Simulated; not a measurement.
# Bi2Sb2O8, r2SCAN: a self-consistent calculation at fixed positions

Program: an electronic-structure code (development build), plane waves with its own PAW datasets. The cell is strained, with displaced atoms. It was generated, and needn't be a real material.

## Input

Lengths are in Å, energies in eV and positions fractional. Keys for the starting density, mixing and convergence are left out.

```yaml
crystal:
  lattice:
    - [0.031733, 4.777192, 0.048228]
    - [5.526279, 0.035463, 0.007547]
    - [-1.60044, 2.32092, -5.773089]
  atoms:
    - { symbol: Bi, position: [0.767903, 0.753692, 0.492697] }
    - { symbol: Bi, position: [0.225017, 0.251602, 0.49761] }
    - { symbol: Sb, position: [0.989852, 0.997624, 0.006887] }
    - { symbol: Sb, position: [0.499121, 0.520782, 0.013636] }
    - { symbol: O, position: [0.00806, 0.964742, 0.692717] }
    - { symbol: O, position: [0.191753, 0.518185, 0.306164] }
    - { symbol: O, position: [0.001747, 0.02954, 0.315654] }
    - { symbol: O, position: [0.816231, 0.444503, 0.686318] }
    - { symbol: O, position: [0.364962, 0.160184, 0.860217] }
    - { symbol: O, position: [0.739354, 0.331574, 0.135101] }
    - { symbol: O, position: [0.626534, 0.82303, 0.12397] }
    - { symbol: O, position: [0.28189, 0.68388, 0.883856] }
kpoints:
  mp_grid: { grid: [4, 4, 3], shift: [0.0, 0.0, 0.0] }
magnetization:
  spin_polarized: false
scf:
  occupations: { method: fermi_dirac }
  lower_state_search: "off"
hamiltonian:
  pseudopotentials: { kind: paw }
  xc: r2scan
basis:
  ecutwfc: 500
```

## Result

- Free energy: -42365.1497 eV per cell, -3530.4291 eV per atom (its zero depends on the PAW datasets)
- Energy extrapolated to zero smearing: -42365.1497 eV per cell
- Valence electrons: 108
- k-points at the start of the run: 26
- Spin: not polarised

Electrons near each atom are the smooth valence density's integral over a sphere (radii in Å: Bi 1.40, Sb 1.40, O 0.95). The spheres may overlap, only waves up to 11 Å⁻¹ are summed, and the values aren't ionic charges.

| Atom | Electrons |
|---|---|
| Bi 1 | 12.72 |
| Bi 2 | 12.96 |
| Sb 3 | 13.79 |
| Sb 4 | 14.06 |
| O 5 | 5.81 |
| O 6 | 5.85 |
| O 7 | 5.87 |
| O 8 | 5.81 |
| O 9 | 5.68 |
| O 10 | 5.78 |
| O 11 | 5.88 |
| O 12 | 5.84 |

Long-wave Fourier components of the smooth valence density, as the integral over the cell of the density times exp(-iG·r), in electrons:

| h k l | d, Å | Re | Im |
|---|---|---|---|
| 0 0 1 | 5.794 | 7.70 | -2.31 |
| 0 1 0 | 5.321 | 0.85 | 1.09 |
| 0 1 -1 | 4.583 | -0.80 | 1.22 |
| 1 0 0 | 4.447 | 8.69 | 0.13 |
| 1 0 1 | 4.385 | -9.48 | 0.44 |
| 1 1 0 | 3.614 | 9.22 | -2.67 |
| 1 -1 1 | 3.555 | 8.63 | -0.71 |
| 0 1 1 | 3.479 | 0.70 | 4.63 |
| 1 -1 0 | 3.241 | 33.7 | 2.68 |
| 1 1 1 | 3.236 | 35.1 | -1.49 |
| 1 0 -1 | 3.033 | -15.7 | 0.06 |
| 1 0 2 | 2.974 | 14.0 | 1.15 |
| 1 1 -1 | 2.921 | 26.2 | -0.83 |
| 0 0 2 | 2.897 | 18.2 | -1.28 |

This state isn't known to be the ground state.
